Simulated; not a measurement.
# B4Os6Lu2, PBE: a self-consistent calculation at fixed positions

Program: an electronic-structure code (development build), plane waves with its own PAW datasets. The cell is strained, with displaced atoms. It was generated, and needn't be a real material.

## Input

Lengths are in Å, energies in eV and positions fractional. Keys for the starting density, mixing and convergence are left out.

```yaml
crystal:
  lattice:
    - [5.451243, 0.069147, 0.013384]
    - [-2.65822, 4.704804, 3.101609]
    - [0.015035, 0.049676, 6.140009]
  atoms:
    - { symbol: B, position: [0.34974, 0.678013, 0.134773] }
    - { symbol: B, position: [0.35566, 0.667466, 0.661056] }
    - { symbol: B, position: [0.65919, 0.336785, 0.33656] }
    - { symbol: B, position: [0.65204, 0.326941, 0.826288] }
    - { symbol: Os, position: [0.52255, 0.027819, 0.234812] }
    - { symbol: Os, position: [0.504385, 0.004021, 0.750944] }
    - { symbol: Os, position: [0.491241, 0.500701, 0.997141] }
    - { symbol: Os, position: [0.497841, 0.503022, 0.504771] }
    - { symbol: Os, position: [0.001361, 0.482704, 0.020142] }
    - { symbol: Os, position: [0.00391, 0.501276, 0.515665] }
    - { symbol: Lu, position: [0.011547, 0.01791, 0.009718] }
    - { symbol: Lu, position: [0.990449, 0.992711, 0.506489] }
kpoints:
  mp_grid: { grid: [4, 4, 4], shift: [0.5, 0.0, 0.0] }
magnetization:
  spin_polarized: false
scf:
  occupations: { method: fermi_dirac }
  lower_state_search: "off"
hamiltonian:
  pseudopotentials: { kind: paw }
  xc: pbe
basis:
  ecutwfc: 420
```

## Result

- Free energy: -98398.4774 eV per cell, -8199.8731 eV per atom (its zero depends on the PAW datasets)
- Energy extrapolated to zero smearing: -98398.3716 eV per cell
- Valence electrons: 158
- k-points at the start of the run: 32
- Spin: not polarised

Electrons near each atom are the smooth valence density's integral over a sphere (radii in Å: B 1.15, Os 1.40, Lu 1.40). The spheres may overlap, only waves up to 11 Å⁻¹ are summed, and the values aren't ionic charges.

| Atom | Electrons |
|---|---|
| B 1 | 3.41 |
| B 2 | 3.40 |
| B 3 | 3.31 |
| B 4 | 3.47 |
| Os 5 | 15.26 |
| Os 6 | 15.35 |
| Os 7 | 15.42 |
| Os 8 | 15.34 |
| Os 9 | 15.21 |
| Os 10 | 15.11 |
| Lu 11 | 22.99 |
| Lu 12 | 22.97 |

Long-wave Fourier components of the smooth valence density, as its integral over the cell times exp(-iG·r), in electrons:

| h k l | d, Å | Re | Im |
|---|---|---|---|
| 0 1 1 | 5.183 | -0.99 | -5.53 |
| 0 0 1 | 5.107 | 1.44 | 0.20 |
| 1 0 0 | 4.771 | 11.9 | 0.72 |
| 0 1 0 | 4.713 | 12.4 | -4.83 |
| 1 -1 0 | 4.667 | 13.1 | 3.63 |
| 1 0 1 | 4.085 | -0.01 | -4.91 |
| 1 -1 -1 | 4.066 | -0.86 | 1.85 |
| 1 1 1 | 3.133 | 0.92 | -5.46 |
| 1 0 -1 | 3.091 | -2.15 | -1.29 |
| 0 1 2 | 3.070 | -15.4 | -0.05 |
| 1 -2 -1 | 3.066 | 0.20 | 2.05 |
| 1 -1 1 | 3.042 | -1.39 | 2.13 |
| 0 2 1 | 2.815 | -2.30 | -3.14 |
| 0 1 -1 | 2.779 | 2.40 | -3.19 |

This state isn't known to be the ground state.
